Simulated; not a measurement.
# DyH2, PBE with spin-orbit coupling: a self-consistent calculation at fixed positions

Program: an electronic-structure code (development build), plane waves with its own PAW datasets. The cell matches entry 9009011 of the Crystallography Open Database, at 0.995 times its volume per atom.

## Input

Lengths are in Å, energies in eV and positions fractional. Keys for the starting density, mixing and convergence are left out.

```yaml
crystal:
  lattice:
    - [0.0, 2.59636816, 2.59636816]
    - [2.59636816, 0.0, 2.59636816]
    - [2.59636816, 2.59636816, 0.0]
  atoms:
    - { symbol: Dy, position: [0.0, 0.0, 0.0], spin: 5, spin_axis: [0.0, 0.70711, 0.70711] }
    - { symbol: H, position: [0.25, 0.25, 0.25] }
    - { symbol: H, position: [0.75, 0.75, 0.75] }
kpoints:
  mp_grid: { grid: [6, 6, 6], shift: [0.0, 0.0, 0.0] }
magnetization:
  noncollinear: true
  spin_orbit: true
scf:
  occupations: { method: cold, width: 0.0372 }
hamiltonian:
  pseudopotentials: { kind: paw_fr }
  xc: pbe
basis:
  ecutwfc: 420
```

## Result

- Free energy: -10651.0608 eV per cell, -3550.3536 eV per atom (its zero depends on the PAW datasets)
- Energy extrapolated to zero smearing: -10651.0607 eV per cell
- Valence electrons: 22
- k-points at the start of the run: 46
- Spin: spinor wavefunctions
- Total spin moment of the cell: about (0.0, 3.2, 3.2) μB

Electrons near each atom are the smooth valence density's integral over a sphere (radii in Å: Dy 1.40, H 0.66). The spheres may overlap, only waves up to 11 Å⁻¹ are summed, and the values aren't ionic charges. The spin moments are the program's own, under a smooth weight round each atom that overlaps its neighbours', so an atom can show some of a neighbour's spin and they needn't add up to the total.

| Atom | Electrons | Spin moment (x, y, z), μB |
|---|---|---|
| Dy 1 | 17.81 | 0.00, 3.12, 3.12 |
| H 2 | 0.69 | 0.00, 0.11, 0.11 |
| H 3 | 0.69 | 0.00, 0.11, 0.11 |

Long-wave Fourier components of the smooth valence density, as its integral over the cell times exp(-iG·r), in electrons:

| h k l | d, Å | Re | Im |
|---|---|---|---|
| 0 0 1 | 2.998 | 12.6 | 0.00 |
| 0 1 0 | 2.998 | 12.6 | 0.00 |
| 1 0 0 | 2.998 | 12.5 | 0.00 |
| 1 1 1 | 2.998 | 12.5 | 0.00 |
| 0 1 1 | 2.596 | 9.91 | 0.00 |
| 1 0 1 | 2.596 | 9.91 | 0.00 |
| 1 1 0 | 2.596 | 9.91 | 0.00 |
| 0 1 -1 | 1.836 | 8.57 | 0.00 |
| 1 0 -1 | 1.836 | 8.54 | 0.00 |
| 1 1 2 | 1.836 | 8.54 | 0.00 |
| 1 2 1 | 1.836 | 8.54 | 0.00 |
| 1 -1 0 | 1.836 | 8.54 | 0.00 |
| 2 1 1 | 1.836 | 8.55 | 0.00 |
| 0 1 2 | 1.566 | 5.91 | 0.00 |

This state isn't known to be the ground state. An open f shell has many self-consistent states, and a run often ends in a higher one.
